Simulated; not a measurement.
# Ho2Si4Co2, r2SCAN: a self-consistent calculation at fixed positions

Program: an electronic-structure code (development build), plane waves with its own PAW datasets. The cell matches entry 1541019 of the Crystallography Open Database, at 1.013 times its volume per atom.

## Input

Lengths are in Å, energies in eV and positions fractional. Keys for the starting density, mixing and convergence are left out.

```yaml
crystal:
  lattice:
    - [1.97465872, 8.06134838, 0.0]
    - [1.97465872, -8.06134838, 0.0]
    - [0.0, 0.0, -3.91115009]
  atoms:
    - { symbol: Ho, position: [0.108, 0.892, 0.75] }
    - { symbol: Ho, position: [0.892, 0.108, 0.25] }
    - { symbol: Si, position: [0.2534, 0.7466, 0.25] }
    - { symbol: Si, position: [0.7466, 0.2534, 0.75] }
    - { symbol: Si, position: [0.4581, 0.5419, 0.75] }
    - { symbol: Si, position: [0.5419, 0.4581, 0.25] }
    - { symbol: Co, position: [0.6801, 0.3199, 0.25] }
    - { symbol: Co, position: [0.3199, 0.6801, 0.75] }
kpoints:
  mp_grid: { grid: [5, 5, 5], shift: [0.0, 0.0, 0.0] }
magnetization:
  spin_polarized: false
scf:
  occupations: { method: fermi_dirac, width: 0.0191 }
  lower_state_search: standard
hamiltonian:
  pseudopotentials: { kind: paw }
  xc: r2scan
basis:
  ecutwfc: 500
```

## Result

- Free energy: -35480.2281 eV per cell, -4435.0285 eV per atom (its zero depends on the PAW datasets)
- Energy extrapolated to zero smearing: -35480.1962 eV per cell
- Valence electrons: 92
- k-points at the start of the run: 63 (the crystal's symmetry wasn't imposed)
- Spin: not polarised

Electrons near each atom are the smooth valence density's integral over a sphere (radii in Å: Ho 1.40, Si 1.40, Co 1.39). The spheres may overlap, only waves up to 11 Å⁻¹ are summed, and the values aren't ionic charges.

| Atom | Electrons |
|---|---|
| Ho 1 | 19.00 |
| Ho 2 | 19.00 |
| Si 3 | 3.92 |
| Si 4 | 3.92 |
| Si 5 | 3.68 |
| Si 6 | 3.68 |
| Co 7 | 17.48 |
| Co 8 | 17.48 |

Long-wave Fourier components of the smooth valence density, as its integral over the cell times exp(-iG·r), in electrons:

| h k l | d, Å | Re | Im |
|---|---|---|---|
| 1 -1 0 | 8.061 | -13.4 | 0.00 |
| 2 -2 0 | 4.031 | -28.6 | 0.00 |
| 0 1 0 | 3.836 | 8.71 | 0.00 |
| 1 0 0 | 3.836 | 8.68 | 0.00 |
| 1 -1 1 | 3.519 | 6.65 | 0.00 |
| 1 -1 -1 | 3.519 | -6.65 | 0.00 |
| 1 -2 0 | 3.182 | 11.1 | 0.00 |
| 2 -1 0 | 3.182 | 11.1 | 0.00 |
| 2 -2 1 | 2.807 | 33.0 | 0.00 |
| 2 -2 -1 | 2.807 | -33.0 | 0.00 |
| 0 1 1 | 2.739 | -36.5 | 0.00 |
| 0 1 -1 | 2.739 | 36.5 | 0.00 |
| 1 0 1 | 2.739 | 36.5 | 0.00 |
| 1 0 -1 | 2.739 | -36.5 | 0.00 |

This state isn't known to be the ground state.
